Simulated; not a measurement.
# Co2K2, PBE: a self-consistent calculation at fixed positions

Program: an electronic-structure code (development build), plane waves with its own PAW datasets. The cell is a known structure type with other elements put in, at an estimated volume. It was generated, and needn't be a real material.

## Input

Lengths are in Å, energies in eV and positions fractional. Keys for the starting density, mixing and convergence are left out.

```yaml
crystal:
  lattice:
    - [4.21877426, 0.0, 0.0]
    - [-2.10938713, 3.65356723, 0.0]
    - [0.0, 0.0, 5.83559316]
  atoms:
    - { symbol: Co, position: [0.0, 0.0, 0.0] }
    - { symbol: Co, position: [0.0, 0.0, 0.5] }
    - { symbol: K, position: [0.33333, 0.66667, 0.25] }
    - { symbol: K, position: [0.66666, 0.33333, 0.75] }
kpoints:
  mp_grid: { grid: [5, 5, 3], shift: [0.0, 0.0, 0.5] }
magnetization:
  spin_polarized: true
  magnetic_field: 7.49
scf:
  occupations: { method: cold, width: 0.0538 }
hamiltonian:
  pseudopotentials: { kind: paw }
  xc: pbe
basis:
  ecutwfc: 420
```

## Result

- Free energy: -13320.7790 eV per cell, -3330.1948 eV per atom (its zero depends on the PAW datasets)
- Energy extrapolated to zero smearing: -13320.7780 eV per cell
- Valence electrons: 52
- k-points at the start of the run: 10
- Spin: collinear
- Total spin moment of the cell: about 3.5 μB

Electrons near each atom are the smooth valence density's integral over a sphere (radii in Å: Co 1.39, K 1.40). The spheres may overlap, only waves up to 11 Å⁻¹ are summed, and the values aren't ionic charges. The spin moments are the program's own, from other spheres that don't overlap.

| Atom | Electrons | Spin moment, μB |
|---|---|---|
| Co 1 | 16.18 | 1.77 |
| Co 2 | 16.18 | 1.77 |
| K 3 | 8.02 | 0.00 |
| K 4 | 8.02 | 0.00 |

Long-wave Fourier components of the smooth valence density, as its integral over the cell times exp(-iG·r), in electrons:

| h k l | d, Å | Re | Im |
|---|---|---|---|
| 1 0 0 | 3.654 | 21.6 | 0.00 |
| 1 -1 0 | 3.654 | 21.6 | 0.00 |
| 0 1 0 | 3.654 | 21.6 | 0.00 |
| 1 0 1 | 3.097 | -8.94 | 0.00 |
| 1 0 -1 | 3.097 | 8.94 | 0.00 |
| 1 -1 1 | 3.097 | 8.94 | 0.00 |
| 1 -1 -1 | 3.097 | -8.94 | 0.00 |
| 0 1 1 | 3.097 | 8.94 | 0.00 |
| 0 1 -1 | 3.097 | -8.94 | 0.00 |
| 0 0 2 | 2.918 | 14.9 | 0.00 |
| 1 0 2 | 2.280 | 25.0 | 0.00 |
| 1 0 -2 | 2.280 | 25.0 | 0.00 |
| 1 -1 2 | 2.280 | 25.0 | 0.00 |
| 1 -1 -2 | 2.280 | 25.0 | 0.00 |

This state isn't known to be the ground state.
